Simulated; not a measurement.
# K2OsCl6, a composed functional: a self-consistent calculation at fixed positions

Program: an electronic-structure code (development build), plane waves with its own PAW datasets. The cell is a slab in vacuum. It was generated, and needn't be a real material.

## Input

Lengths are in Å, energies in eV and positions fractional. Keys for the starting density, mixing and convergence are left out.

```yaml
crystal:
  lattice:
    - [6.887642, 0.0, 0.0]
    - [3.439986, 6.058901, 0.0]
    - [0.0, 0.0, 17.105331]
  atoms:
    - { symbol: K, position: [0.473421, 0.477105, 0.24125] }
    - { symbol: K, position: [0.842045, 0.830071, 0.076414] }
    - { symbol: Os, position: [0.123546, 0.18184, 0.157918] }
    - { symbol: Cl, position: [0.268382, 0.361821, 0.076932] }
    - { symbol: Cl, position: [0.989589, 0.48541, 0.230463] }
    - { symbol: Cl, position: [0.98097, 0.033472, 0.246497] }
    - { symbol: Cl, position: [0.326303, 0.85688, 0.081149] }
    - { symbol: Cl, position: [0.449021, 0.020992, 0.241619] }
    - { symbol: Cl, position: [0.841729, 0.296439, 0.090018] }
kpoints:
  mp_grid: { grid: [3, 3, 1], shift: [0.0, 0.5, 0.0] }
magnetization:
  spin_polarized: false
scf:
  occupations: { method: fermi_dirac, width: 0.0477 }
  lower_state_search: "off"
hamiltonian:
  pseudopotentials: { kind: paw }
  xc:
    exchange: { pbe: { weight: 1.0, kappa: 1.139, mu: 0.1414 } }
    correlation: { pbe: { weight: 1.0, beta: 0.0639 } }
basis:
  ecutwfc: 420
```

## Result

- Free energy: -20698.0996 eV per cell, -2299.7888 eV per atom (its zero depends on the PAW datasets)
- Energy extrapolated to zero smearing: -20698.0397 eV per cell
- Valence electrons: 76
- k-points at the start of the run: 5
- Spin: not polarised

Electrons near each atom are the smooth valence density's integral over a sphere (radii in Å: K 1.40, Os 1.40, Cl 1.28). The spheres may overlap, only waves up to 11 Å⁻¹ are summed, and the values aren't ionic charges.

| Atom | Electrons |
|---|---|
| K 1 | 7.79 |
| K 2 | 7.79 |
| Os 3 | 15.24 |
| Cl 4 | 6.23 |
| Cl 5 | 6.33 |
| Cl 6 | 6.26 |
| Cl 7 | 6.23 |
| Cl 8 | 6.22 |
| Cl 9 | 6.51 |

Long-wave Fourier components of the smooth valence density, as the integral over the cell of the density times exp(-iG·r), in electrons:

| h k l | d, Å | Re | Im |
|---|---|---|---|
| 0 0 1 | 17.105 | 36.0 | -56.7 |
| 0 0 2 | 8.553 | -18.7 | -40.3 |
| 0 1 0 | 6.059 | 5.94 | -15.1 |
| 1 0 0 | 5.990 | 12.4 | -11.7 |
| 1 1 0 | 5.986 | -4.75 | -12.2 |
| 0 1 1 | 5.711 | -9.77 | -9.88 |
| 0 1 -1 | 5.711 | 17.4 | -1.82 |
| 0 0 3 | 5.702 | -16.6 | -2.58 |
| 1 0 1 | 5.653 | -1.06 | -14.2 |
| 1 0 -1 | 5.653 | 18.0 | 3.25 |
| 1 1 1 | 5.650 | -15.0 | -2.96 |
| 1 1 -1 | 5.650 | 6.53 | -8.69 |
| 0 1 2 | 4.944 | -10.2 | 4.26 |
| 0 1 -2 | 4.944 | 10.5 | 13.7 |

This state isn't known to be the ground state.
